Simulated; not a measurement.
# HF2Na, r2SCAN: a self-consistent calculation at fixed positions

Program: an electronic-structure code (development build), plane waves with its own PAW datasets. The cell matches entry 1541847 of the Crystallography Open Database, at 1.000 times its volume per atom.

## Input

Lengths are in Å, energies in eV and positions fractional. Keys for the starting density, mixing and convergence are left out.

```yaml
crystal:
  lattice:
    - [1.736849, 3.008309, 0.0]
    - [-1.736849, 3.008309, 0.0]
    - [0.0, -2.005536, 4.582932]
  atoms:
    - { symbol: H, position: [0.5, 0.5, 0.5] }
    - { symbol: F, position: [0.4176, 0.4176, 0.2528] }
    - { symbol: F, position: [0.5824, 0.5824, 0.7472] }
    - { symbol: Na, position: [0.0, 0.0, 0.0] }
kpoints:
  mp_grid: { grid: [6, 6, 4], shift: [0.5, 0.5, 0.5] }
magnetization:
  spin_polarized: false
scf:
  occupations: { method: fermi_dirac, width: 0.0181 }
  lower_state_search: "off"
hamiltonian:
  pseudopotentials: { kind: paw }
  xc: r2scan
basis:
  ecutwfc: 500
```

## Result

- Free energy: -3127.8156 eV per cell, -781.9539 eV per atom (its zero depends on the PAW datasets)
- Energy extrapolated to zero smearing: -3127.8156 eV per cell
- Valence electrons: 24
- k-points at the start of the run: 42
- Spin: not polarised

Electrons near each atom are the smooth valence density's integral over a sphere (radii in Å: H 0.66, F 0.96, Na 1.40). The spheres may overlap, only waves up to 11 Å⁻¹ are summed, and the values aren't ionic charges.

| Atom | Electrons |
|---|---|
| H 1 | 0.93 |
| F 2 | 6.81 |
| F 3 | 6.81 |
| Na 4 | 8.38 |

Long-wave Fourier components of the smooth valence density, as its integral over the cell times exp(-iG·r), in electrons:

| h k l | d, Å | Re | Im |
|---|---|---|---|
| 0 0 1 | 4.583 | 6.76 | 0.00 |
| 1 1 -1 | 2.939 | -3.35 | 0.00 |
| 0 1 0 | 2.939 | -3.35 | 0.00 |
| 1 0 0 | 2.939 | -3.35 | 0.00 |
| 0 1 -1 | 2.756 | 12.2 | 0.00 |
| 1 0 -1 | 2.756 | 12.2 | 0.00 |
| 1 1 0 | 2.756 | 12.2 | 0.00 |
| 0 0 2 | 2.292 | -3.06 | 0.00 |
| 0 1 1 | 2.264 | 1.80 | 0.00 |
| 1 0 1 | 2.264 | 1.80 | 0.00 |
| 1 1 -2 | 2.264 | 1.80 | 0.00 |
| 0 1 -2 | 2.030 | 12.1 | 0.00 |
| 1 0 -2 | 2.030 | 12.1 | 0.00 |
| 1 1 1 | 2.030 | 12.1 | 0.00 |

This state isn't known to be the ground state.
